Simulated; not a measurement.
# AsH2, r2SCAN: a self-consistent calculation at fixed positions

Program: an electronic-structure code (development build), plane waves with its own PAW datasets. The system is an isolated atom, molecule or cluster in a periodic box.

## Input

Lengths are in Å, energies in eV and positions fractional. Keys for the starting density, mixing and convergence are left out.

```yaml
crystal:
  lattice:
    - [9.238844, 0.0, 0.0]
    - [0.0, 10.664856, 0.0]
    - [0.0, 0.0, 8.326602]
  atoms:
    - { symbol: As, position: [0.438993965, 0.484585747, 0.519730435], spin: 1.0 }
    - { symbol: H, position: [0.561006035, 0.394924174, 0.513758217], spin: 0.0 }
    - { symbol: H, position: [0.526419565, 0.605075826, 0.480269565], spin: 0.0 }
kpoints:
  mp_grid: { grid: [1, 1, 1], shift: [0.0, 0.0, 0.0] }
magnetization:
  spin_polarized: true
scf:
  occupations: { method: gaussian, width: 0.0508 }
hamiltonian:
  pseudopotentials: { kind: paw }
  xc: r2scan
basis:
  ecutwfc: 500
```

## Result

- Free energy: -4894.9939 eV per cell, -1631.6646 eV per atom (its zero depends on the PAW datasets)
- Energy extrapolated to zero smearing: -4894.9939 eV per cell
- Valence electrons: 17
- k-points at the start of the run: 1
- Spin: collinear
- Total spin moment of the cell: about 1.0 μB

Electrons near each atom are the smooth valence density's integral over a sphere (radii in Å: As 1.40, H 0.66). The spheres may overlap, only waves up to 11 Å⁻¹ are summed, and the values aren't ionic charges. The spin moments are the program's own, from other spheres that don't overlap.

| Atom | Electrons | Spin moment, μB |
|---|---|---|
| As 1 | 14.15 | 0.06 |
| H 2 | 0.73 | -0.01 |
| H 3 | 0.68 | -0.01 |

Long-wave Fourier components of the smooth valence density, as its integral over the cell times exp(-iG·r), in electrons:

| h k l | d, Å | Re | Im |
|---|---|---|---|
| 0 1 0 | 10.665 | -15.9 | -1.39 |
| 1 0 0 | 9.239 | -15.0 | -4.84 |
| 0 0 1 | 8.327 | -15.8 | 1.71 |
| 1 1 0 | 6.983 | 13.6 | 5.94 |
| 1 -1 0 | 6.983 | 14.4 | 3.56 |
| 0 1 1 | 6.563 | 15.1 | -0.35 |
| 0 1 -1 | 6.563 | 14.6 | 2.96 |
| 1 0 1 | 6.185 | 14.6 | 3.02 |
| 1 0 -1 | 6.185 | 13.4 | 6.01 |
| 1 1 1 | 5.351 | -13.6 | -4.14 |
| 1 1 -1 | 5.351 | -11.9 | -6.98 |
| 1 -1 1 | 5.351 | -13.9 | -1.84 |
| 1 -1 -1 | 5.351 | -13.2 | -4.80 |
| 0 2 0 | 5.332 | 13.2 | 2.50 |

This state isn't known to be the ground state.
